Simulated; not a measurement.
# Pr2O2Te, a composed functional: a self-consistent calculation at fixed positions

Program: an electronic-structure code (development build), plane waves with its own PAW datasets. The cell matches entry 1522147 of the Crystallography Open Database, at 1.050 times its volume per atom.

## Input

Lengths are in Å, energies in eV and positions fractional. Keys for the starting density, mixing and convergence are left out.

```yaml
crystal:
  lattice:
    - [0.0, 4.12239, 0.0]
    - [4.12239, 0.0, 0.0]
    - [2.061195, 2.061195, -6.533909]
  atoms:
    - { symbol: Pr, position: [0.34094, 0.34094, 0.31812] }
    - { symbol: Pr, position: [0.65906, 0.65906, 0.68188] }
    - { symbol: O, position: [0.25, 0.75, 0.5] }
    - { symbol: O, position: [0.75, 0.25, 0.5] }
    - { symbol: Te, position: [0.0, 0.0, 0.0] }
kpoints:
  mp_grid: { grid: [5, 5, 3], shift: [0.0, 0.0, 0.5] }
magnetization:
  spin_polarized: false
scf:
  occupations: { method: fermi_dirac, width: 0.1408 }
  lower_state_search: standard
hamiltonian:
  pseudopotentials: { kind: paw }
  xc: { exchange: r2scan, correlation: pbe }
basis:
  ecutwfc: 500
```

## Result

- Free energy: -22035.3412 eV per cell, -4407.0682 eV per atom (its zero depends on the PAW datasets)
- Energy extrapolated to zero smearing: -22034.8455 eV per cell
- Valence electrons: 54
- k-points at the start of the run: 24
- Spin: not polarised

Electrons near each atom are the smooth valence density's integral over a sphere (radii in Å: Pr 1.40, O 0.95, Te 1.40). The spheres may overlap, only waves up to 11 Å⁻¹ are summed, and the values aren't ionic charges.

| Atom | Electrons |
|---|---|
| Pr 1 | 10.36 |
| Pr 2 | 10.36 |
| O 3 | 5.73 |
| O 4 | 5.73 |
| Te 5 | 14.18 |

Long-wave Fourier components of the smooth valence density, as its integral over the cell times exp(-iG·r), in electrons:

| h k l | d, Å | Re | Im |
|---|---|---|---|
| 0 0 1 | 6.534 | -6.04 | 0.00 |
| 0 1 0 | 3.931 | 3.40 | 0.00 |
| 0 1 1 | 3.931 | 3.38 | 0.00 |
| 1 0 0 | 3.931 | 3.40 | 0.00 |
| 1 0 1 | 3.931 | 3.38 | 0.00 |
| 0 0 2 | 3.267 | 11.6 | 0.00 |
| 0 1 2 | 2.994 | 20.5 | 0.00 |
| 0 1 -1 | 2.994 | 20.5 | 0.00 |
| 1 0 2 | 2.994 | 20.5 | 0.00 |
| 1 0 -1 | 2.994 | 20.5 | 0.00 |
| 1 1 1 | 2.915 | 10.9 | 0.00 |
| 1 -1 0 | 2.915 | 10.9 | 0.00 |
| 1 1 0 | 2.662 | 12.8 | 0.00 |
| 1 1 2 | 2.662 | 12.9 | 0.00 |

This state isn't known to be the ground state.
